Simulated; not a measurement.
# EuCl2, r2SCAN: a self-consistent calculation at fixed positions

Program: an electronic-structure code (development build), plane waves with its own PAW datasets. The cell is a known structure type with other elements put in, at an estimated volume. It was generated, and needn't be a real material.

## Input

Lengths are in Å, energies in eV and positions fractional. Keys for the starting density, mixing and convergence are left out.

```yaml
crystal:
  lattice:
    - [0.0, 3.411969, 3.411969]
    - [3.411969, 0.0, 3.411969]
    - [3.411969, 3.411969, 0.0]
  atoms:
    - { symbol: Eu, position: [0.0, 0.0, 0.0], spin: -1.0 }
    - { symbol: Cl, position: [0.25, 0.25, 0.25] }
    - { symbol: Cl, position: [0.75, 0.75, 0.75] }
kpoints:
  mp_grid: { grid: [5, 5, 5], shift: [0.0, 0.0, 0.0] }
magnetization:
  spin_polarized: true
scf:
  occupations: { method: fermi_dirac }
  lower_state_search: "off"
hamiltonian:
  pseudopotentials: { kind: paw }
  xc: r2scan
basis:
  ecutwfc: 500
```

## Result

- Free energy: -10955.4672 eV per cell, -3651.8224 eV per atom (its zero depends on the PAW datasets)
- Valence electrons: 31
- Spin: collinear
- Total spin moment of the cell: about -7.0 μB

Electrons near each atom are the smooth valence density's integral over a sphere (radii in Å: Eu 1.40, Cl 1.28). The spheres may overlap, only waves up to 11 Å⁻¹ are summed, and the values aren't ionic charges. The spin moments are the program's own, from other spheres that don't overlap.

| Atom | Electrons | Spin moment, μB |
|---|---|---|
| Eu 1 | 14.80 | -6.89 |
| Cl 2 | 6.30 | 0.02 |
| Cl 3 | 6.30 | 0.02 |

Long-wave Fourier components of the smooth valence density, as the integral over the cell of the density times exp(-iG·r), in electrons:

| h k l | d, Å | Re | Im |
|---|---|---|---|
| 0 0 1 | 3.940 | 11.9 | 0.00 |
| 0 1 0 | 3.940 | 11.9 | 0.00 |
| 1 0 0 | 3.940 | 11.9 | 0.00 |
| 1 1 1 | 3.940 | 11.9 | 0.00 |
| 0 1 1 | 3.412 | 2.47 | 0.00 |
| 1 0 1 | 3.412 | 2.47 | 0.00 |
| 1 1 0 | 3.412 | 2.47 | 0.00 |
| 0 1 -1 | 2.413 | 12.7 | 0.00 |
| 1 0 -1 | 2.413 | 12.7 | 0.00 |
| 1 1 2 | 2.413 | 12.7 | 0.00 |
| 1 2 1 | 2.413 | 12.7 | 0.00 |
| 1 -1 0 | 2.413 | 12.7 | 0.00 |
| 2 1 1 | 2.413 | 12.7 | 0.00 |
| 0 1 2 | 2.058 | 6.37 | 0.00 |

This state isn't known to be the ground state.
